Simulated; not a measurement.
# Cd3Lu, r2SCAN: a self-consistent calculation at fixed positions

Program: an electronic-structure code (development build), plane waves with its own PAW datasets. The cell is a known structure type with other elements put in, then strained and with its atoms displaced. It was generated, and needn't be a real material.

## Input

Lengths are in Å, energies in eV and positions fractional. Keys for the starting density, mixing and convergence are left out.

```yaml
crystal:
  lattice:
    - [4.512896, -0.032128, 0.063625]
    - [-0.032128, 4.421932, 0.00422]
    - [0.063625, 0.00422, 4.488133]
  atoms:
    - { symbol: Cd, position: [0.00195, 0.525465, 0.50028] }
    - { symbol: Cd, position: [0.478429, 0.001968, 0.485789] }
    - { symbol: Cd, position: [0.48599, 0.486427, 0.033093] }
    - { symbol: Lu, position: [0.960927, 0.987621, 0.993582] }
kpoints:
  mp_grid: { grid: [4, 4, 4], shift: [0.0, 0.5, 0.0] }
magnetization:
  spin_polarized: false
scf:
  occupations: { method: fermi_dirac }
  lower_state_search: "off"
hamiltonian:
  pseudopotentials: { kind: paw }
  xc: r2scan
basis:
  ecutwfc: 500
```

## Result

- Free energy: -39548.9602 eV per cell, -9887.2400 eV per atom (its zero depends on the PAW datasets)
- Energy extrapolated to zero smearing: -39548.9123 eV per cell
- Valence electrons: 85
- k-points at the start of the run: 32
- Spin: not polarised

Electrons near each atom are the smooth valence density's integral over a sphere (radii in Å: Cd 1.40, Lu 1.40). The spheres may overlap, only waves up to 11 Å⁻¹ are summed, and the values aren't ionic charges.

| Atom | Electrons |
|---|---|
| Cd 1 | 18.83 |
| Cd 2 | 18.83 |
| Cd 3 | 18.84 |
| Lu 4 | 22.80 |

Long-wave Fourier components of the smooth valence density, as its integral over the cell times exp(-iG·r), in electrons:

| h k l | d, Å | Re | Im |
|---|---|---|---|
| 1 0 0 | 4.511 | 3.69 | 1.14 |
| 0 0 1 | 4.487 | 3.78 | -4.01 |
| 0 1 0 | 4.422 | 4.28 | 2.61 |
| 1 0 1 | 3.227 | 2.68 | 10.1 |
| 1 -1 0 | 3.181 | 3.73 | -1.15 |
| 0 1 1 | 3.153 | 3.49 | 0.45 |
| 0 1 -1 | 3.146 | 4.13 | -4.13 |
| 1 0 -1 | 3.137 | 3.85 | 0.31 |
| 1 1 0 | 3.135 | 2.85 | 8.65 |
| 1 -1 1 | 2.618 | 51.0 | 5.38 |
| 1 1 1 | 2.596 | 50.2 | 5.57 |
| 1 -1 -1 | 2.573 | 50.8 | 6.94 |
| 1 1 -1 | 2.545 | 49.2 | 7.07 |
| 2 0 0 | 2.256 | 43.6 | 11.1 |

This state isn't known to be the ground state.
